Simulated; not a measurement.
# Be7B2, PBE: a self-consistent calculation at fixed positions

Program: an electronic-structure code (development build), plane waves with its own PAW datasets. The cell is a crystal's, with a point defect. It was generated, and needn't be a real material.

## Input

Lengths are in Å, energies in eV and positions fractional. Keys for the starting density, mixing and convergence are left out.

```yaml
crystal:
  lattice:
    - [3.438293, -0.00066, -0.001382]
    - [-0.00066, 3.435411, 0.001874]
    - [-0.002891, 0.003922, 7.191222]
  atoms:
    - { symbol: Be, position: [0.982093, 0.010028, 0.991273] }
    - { symbol: Be, position: [0.517359, 0.485108, 0.010123] }
    - { symbol: Be, position: [0.014913, 0.515579, 0.478455] }
    - { symbol: Be, position: [0.488442, 0.029546, 0.532226] }
    - { symbol: B, position: [0.002952, 0.496782, 0.166088] }
    - { symbol: B, position: [0.495188, 0.000386, 0.837728] }
    - { symbol: Be, position: [0.062633, 0.996033, 0.31222] }
    - { symbol: Be, position: [0.494989, 0.529488, 0.30058] }
    - { symbol: Be, position: [0.524386, 0.489748, 0.690547] }
kpoints:
  mp_grid: { grid: [5, 5, 3], shift: [0.5, 0.5, 0.0] }
magnetization:
  spin_polarized: false
scf:
  occupations: { method: fermi_dirac, width: 0.0154 }
  lower_state_search: "off"
hamiltonian:
  pseudopotentials: { kind: paw }
  xc: pbe
basis:
  ecutwfc: 420
```

## Result

- Free energy: -958.9435 eV per cell, -106.5493 eV per atom (its zero depends on the PAW datasets)
- Energy extrapolated to zero smearing: -958.9420 eV per cell
- Valence electrons: 20
- k-points at the start of the run: 38
- Spin: not polarised

Electrons near each atom are the smooth valence density's integral over a sphere (radii in Å: Be 1.31, B 1.15). The spheres may overlap, only waves up to 11 Å⁻¹ are summed, and the values aren't ionic charges.

| Atom | Electrons |
|---|---|
| Be 1 | 2.12 |
| Be 2 | 2.28 |
| Be 3 | 2.17 |
| Be 4 | 2.14 |
| B 5 | 3.01 |
| B 6 | 2.77 |
| Be 7 | 2.38 |
| Be 8 | 2.41 |
| Be 9 | 2.19 |

Long-wave Fourier components of the smooth valence density, as its integral over the cell times exp(-iG·r), in electrons:

| h k l | d, Å | Re | Im |
|---|---|---|---|
| 0 0 1 | 7.191 | 1.03 | -1.43 |
| 0 0 2 | 3.596 | -0.35 | 0.48 |
| 1 0 0 | 3.438 | -0.85 | -0.29 |
| 0 1 0 | 3.435 | -0.78 | -0.14 |
| 1 0 -1 | 3.103 | 0.52 | 3.62 |
| 0 1 1 | 3.101 | 0.35 | 2.23 |
| 1 0 1 | 3.101 | -0.20 | -2.94 |
| 0 1 -1 | 3.099 | -0.05 | -2.41 |
| 1 0 -2 | 2.486 | -0.03 | 1.28 |
| 0 1 2 | 2.485 | 0.14 | 1.64 |
| 1 0 2 | 2.484 | 0.33 | -1.06 |
| 0 1 -2 | 2.483 | 0.43 | -1.87 |
| 1 -1 0 | 2.431 | -1.00 | -0.22 |
| 1 1 0 | 2.430 | -0.95 | -0.09 |

This state isn't known to be the ground state.
